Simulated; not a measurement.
# CuN, r2SCAN: a self-consistent calculation at fixed positions

Program: an electronic-structure code (development build), plane waves with its own PAW datasets. The system is an isolated atom, molecule or cluster in a periodic box.

## Input

Lengths are in Å, energies in eV and positions fractional. Keys for the starting density, mixing and convergence are left out.

```yaml
crystal:
  lattice:
    - [9.816417, 0.0, 0.0]
    - [0.0, 11.158297, 0.0]
    - [0.0, 0.0, 10.841611]
  atoms:
    - { symbol: Cu, position: [0.647837, 0.302929, 0.074948] }
    - { symbol: "N", position: [0.77809, 0.20056, 0.972535] }
kpoints:
  mp_grid: { grid: [1, 1, 1], shift: [0.0, 0.0, 0.0] }
magnetization:
  spin_polarized: false
scf:
  occupations: { method: fermi_dirac, width: 0.0341 }
  lower_state_search: "off"
hamiltonian:
  pseudopotentials: { kind: paw }
  xc: r2scan
basis:
  ecutwfc: 500
```

## Result

- Free energy: -7007.1779 eV per cell, -3503.5889 eV per atom (its zero depends on the PAW datasets)
- Energy extrapolated to zero smearing: -7007.1306 eV per cell
- Valence electrons: 24
- k-points at the start of the run: 1
- Spin: not polarised

Electrons near each atom are the smooth valence density's integral over a sphere (radii in Å: Cu 1.40, N 1.02). The spheres may overlap, only waves up to 11 Å⁻¹ are summed, and the values aren't ionic charges.

| Atom | Electrons |
|---|---|
| Cu 1 | 18.04 |
| N 2 | 4.20 |

Long-wave Fourier components of the smooth valence density, as its integral over the cell times exp(-iG·r), in electrons:

| h k l | d, Å | Re | Im |
|---|---|---|---|
| 0 1 0 | 11.158 | -4.35 | -22.2 |
| 0 0 1 | 10.842 | 21.3 | -7.35 |
| 1 0 0 | 9.816 | -9.93 | 19.6 |
| 0 1 1 | 7.776 | -10.5 | -16.9 |
| 0 1 -1 | 7.776 | 3.14 | -22.6 |
| 1 1 0 | 7.370 | 21.8 | 6.05 |
| 1 -1 0 | 7.370 | -14.4 | -12.4 |
| 1 0 1 | 7.277 | -2.99 | 22.3 |
| 1 0 -1 | 7.277 | -14.3 | 12.5 |
| 1 1 1 | 6.095 | 21.6 | -1.36 |
| 1 1 -1 | 6.095 | 17.1 | 12.0 |
| 1 -1 1 | 6.095 | -19.7 | -6.91 |
| 1 -1 -1 | 6.095 | -6.04 | -14.5 |
| 0 2 0 | 5.579 | -17.3 | 7.90 |

This state isn't known to be the ground state.
